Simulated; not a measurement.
# Cu2Si2Gd, r2SCAN +U: a self-consistent calculation at fixed positions

Program: an electronic-structure code (development build), plane waves with its own PAW datasets. The cell is strained, with displaced atoms. It was generated, and needn't be a real material.

## Input

Lengths are in Å, energies in eV and positions fractional. Keys for the starting density, mixing and convergence are left out.

```yaml
crystal:
  lattice:
    - [-0.10441, 3.996441, -0.021746]
    - [3.975016, -0.10441, -0.036382]
    - [1.981652, 1.973719, -5.066183]
  atoms:
    - { symbol: Cu, position: [0.754002, 0.239104, 0.523295] }
    - { symbol: Cu, position: [0.254545, 0.75919, 0.504446] }
    - { symbol: Si, position: [0.38999, 0.398702, 0.248698] }
    - { symbol: Si, position: [0.628599, 0.652785, 0.721251] }
    - { symbol: Gd, position: [0.01465, 0.998196, 0.981365] }
kpoints:
  mp_grid: { grid: [5, 5, 4], shift: [0.5, 0.0, 0.5] }
magnetization:
  spin_polarized: true
scf:
  occupations: { method: fermi_dirac }
hamiltonian:
  pseudopotentials: { kind: paw }
  xc: r2scan
  hubbard:
    projectors: all-electron-ortho-atomic
    sites:
      - { species: Cu, l: d, u_eff: 1.5 }
      - { species: Gd, l: f, u_eff: 5.32 }
basis:
  ecutwfc: 500
```

## Result

- Free energy: -23888.7844 eV per cell, -4777.7569 eV per atom (its zero depends on the PAW datasets)
- Energy extrapolated to zero smearing: -23888.7675 eV per cell
- Valence electrons: 64
- k-points at the start of the run: 50
- Spin: collinear
- Total spin moment of the cell: about 7.1 μB

Electrons near each atom are the smooth valence density's integral over a sphere (radii in Å: Cu 1.40, Si 1.40, Gd 1.40). The spheres may overlap, only waves up to 11 Å⁻¹ are summed, and the values aren't ionic charges. The spin moments are the program's own, from other spheres that don't overlap.

| Atom | Electrons | Spin moment, μB |
|---|---|---|
| Cu 1 | 19.05 | -0.01 |
| Cu 2 | 19.03 | -0.02 |
| Si 3 | 3.50 | -0.03 |
| Si 4 | 3.81 | -0.03 |
| Gd 5 | 15.70 | 7.09 |

Long-wave Fourier components of the smooth valence density, as its integral over the cell times exp(-iG·r), in electrons:

| h k l | d, Å | Re | Im |
|---|---|---|---|
| 0 0 1 | 5.036 | -20.3 | 4.63 |
| 1 0 1 | 3.726 | 8.20 | 0.44 |
| 0 1 1 | 3.718 | 9.66 | 1.75 |
| 1 0 0 | 3.696 | 9.46 | -0.96 |
| 0 1 0 | 3.670 | 11.7 | 0.56 |
| 1 -1 0 | 2.892 | -16.8 | 0.12 |
| 1 1 1 | 2.744 | -16.8 | 3.17 |
| 0 1 2 | 2.588 | 8.27 | 2.47 |
| 1 0 2 | 2.584 | 13.0 | 0.79 |
| 1 0 -1 | 2.555 | 11.2 | -1.87 |
| 0 1 -1 | 2.540 | 6.33 | -1.47 |
| 0 0 2 | 2.518 | 33.4 | -2.82 |
| 1 -1 -1 | 2.514 | 35.0 | -0.45 |
| 1 -1 1 | 2.502 | 34.7 | -3.06 |

This state isn't known to be the ground state.
